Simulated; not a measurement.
# Au2ZrIn, PBE: a self-consistent calculation at fixed positions

Program: an electronic-structure code (development build), plane waves with its own PAW datasets. The cell is a known structure type with other elements put in, then strained and with its atoms displaced. It was generated, and needn't be a real material.

## Input

Lengths are in Å, energies in eV and positions fractional. Keys for the starting density, mixing and convergence are left out.

```yaml
crystal:
  lattice:
    - [0.029743, 3.30563, 3.414642]
    - [3.396429, 0.056584, 3.387802]
    - [3.346727, 3.229087, 0.106286]
  atoms:
    - { symbol: Au, position: [0.228966, 0.308396, 0.21035] }
    - { symbol: Au, position: [0.772385, 0.779369, 0.747212] }
    - { symbol: Zr, position: [0.9955, 0.971548, 1.0e-05] }
    - { symbol: In, position: [0.43359, 0.592884, 0.428458] }
kpoints:
  mp_grid: { grid: [5, 5, 5], shift: [0.0, 0.5, 0.0] }
magnetization:
  spin_polarized: false
scf:
  occupations: { method: fermi_dirac }
  lower_state_search: "off"
hamiltonian:
  pseudopotentials: { kind: paw }
  xc: pbe
basis:
  ecutwfc: 420
```

## Result

- Free energy: -36080.7328 eV per cell, -9020.1832 eV per atom (its zero depends on the PAW datasets)
- Energy extrapolated to zero smearing: -36080.7122 eV per cell
- Valence electrons: 63
- k-points at the start of the run: 63
- Spin: not polarised

Electrons near each atom are the smooth valence density's integral over a sphere (radii in Å: Au 1.40, Zr 1.40, In 1.40). The spheres may overlap, only waves up to 11 Å⁻¹ are summed, and the values aren't ionic charges.

| Atom | Electrons |
|---|---|
| Au 1 | 18.10 |
| Au 2 | 18.14 |
| Zr 3 | 10.22 |
| In 4 | 11.77 |

Long-wave Fourier components of the smooth valence density, as its integral over the cell times exp(-iG·r), in electrons:

| h k l | d, Å | Re | Im |
|---|---|---|---|
| 1 1 1 | 3.899 | -5.80 | -0.31 |
| 1 0 0 | 3.855 | 3.05 | -3.50 |
| 0 1 0 | 3.810 | -2.62 | 7.06 |
| 0 0 1 | 3.736 | 2.47 | -3.48 |
| 0 1 1 | 3.356 | -10.6 | 3.77 |
| 1 1 0 | 3.345 | -9.91 | 7.13 |
| 1 0 1 | 3.237 | -12.4 | 3.18 |
| 1 2 1 | 2.398 | 26.4 | -7.70 |
| 2 1 1 | 2.375 | 25.8 | 2.17 |
| 1 0 -1 | 2.341 | 27.7 | -2.52 |
| 1 -1 0 | 2.338 | 23.9 | 8.91 |
| 1 1 2 | 2.322 | 25.2 | 4.45 |
| 0 1 -1 | 2.280 | 22.2 | -10.8 |
| 2 2 1 | 2.047 | 0.88 | -0.47 |

This state isn't known to be the ground state.
